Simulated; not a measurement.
# NP2Ni2, PBE: a self-consistent calculation at fixed positions

Program: an electronic-structure code (development build), plane waves with its own PAW datasets. The cell is a known structure type with other elements put in, then strained and with its atoms displaced. It was generated, and needn't be a real material.

## Input

Lengths are in Å, energies in eV and positions fractional. Keys for the starting density, mixing and convergence are left out.

```yaml
crystal:
  lattice:
    - [-0.072437, 3.54628, 0.01567]
    - [3.575023, -0.072437, 0.042209]
    - [1.699954, 1.717862, -4.366433]
  atoms:
    - { symbol: "N", position: [0.981705, 0.010338, 0.0074] }
    - { symbol: P, position: [0.344397, 0.39439, 0.245128] }
    - { symbol: P, position: [0.609634, 0.588736, 0.763298] }
    - { symbol: Ni, position: [0.768369, 0.272049, 0.499079] }
    - { symbol: Ni, position: [0.227091, 0.742309, 0.502853] }
kpoints:
  mp_grid: { grid: [6, 5, 4], shift: [0.5, 0.0, 0.0] }
magnetization:
  spin_polarized: false
scf:
  occupations: { method: fermi_dirac }
  lower_state_search: "off"
hamiltonian:
  pseudopotentials: { kind: paw }
  xc: pbe
basis:
  ecutwfc: 420
```

## Result

- Free energy: -13570.2483 eV per cell, -2714.0497 eV per atom (its zero depends on the PAW datasets)
- Energy extrapolated to zero smearing: -13570.1972 eV per cell
- Valence electrons: 51
- k-points at the start of the run: 60
- Spin: not polarised

Electrons near each atom are the smooth valence density's integral over a sphere (radii in Å: N 1.02, P 1.39, Ni 1.38). The spheres may overlap, only waves up to 11 Å⁻¹ are summed, and the values aren't ionic charges.

| Atom | Electrons |
|---|---|
| N 1 | 4.33 |
| P 2 | 5.73 |
| P 3 | 5.65 |
| Ni 4 | 18.82 |
| Ni 5 | 18.74 |

Long-wave Fourier components of the smooth valence density, as its integral over the cell times exp(-iG·r), in electrons:

| h k l | d, Å | Re | Im |
|---|---|---|---|
| 0 0 1 | 4.394 | -26.7 | -0.01 |
| 0 1 0 | 3.337 | -2.60 | -0.29 |
| 1 0 0 | 3.298 | 4.47 | 0.05 |
| 0 1 1 | 3.282 | 3.33 | -0.57 |
| 1 0 1 | 3.276 | -3.00 | -0.17 |
| 1 -1 0 | 2.569 | -20.0 | -0.77 |
| 1 1 1 | 2.466 | -19.1 | 1.28 |
| 0 1 -1 | 2.292 | 5.80 | -0.07 |
| 1 0 -1 | 2.268 | 0.12 | 0.51 |
| 1 0 2 | 2.248 | 5.71 | 0.16 |
| 0 1 2 | 2.239 | 1.76 | -0.27 |
| 1 -1 1 | 2.228 | 25.4 | 1.54 |
| 1 -1 -1 | 2.208 | 24.5 | 1.95 |
| 0 0 2 | 2.197 | 23.6 | -0.42 |

This state isn't known to be the ground state.
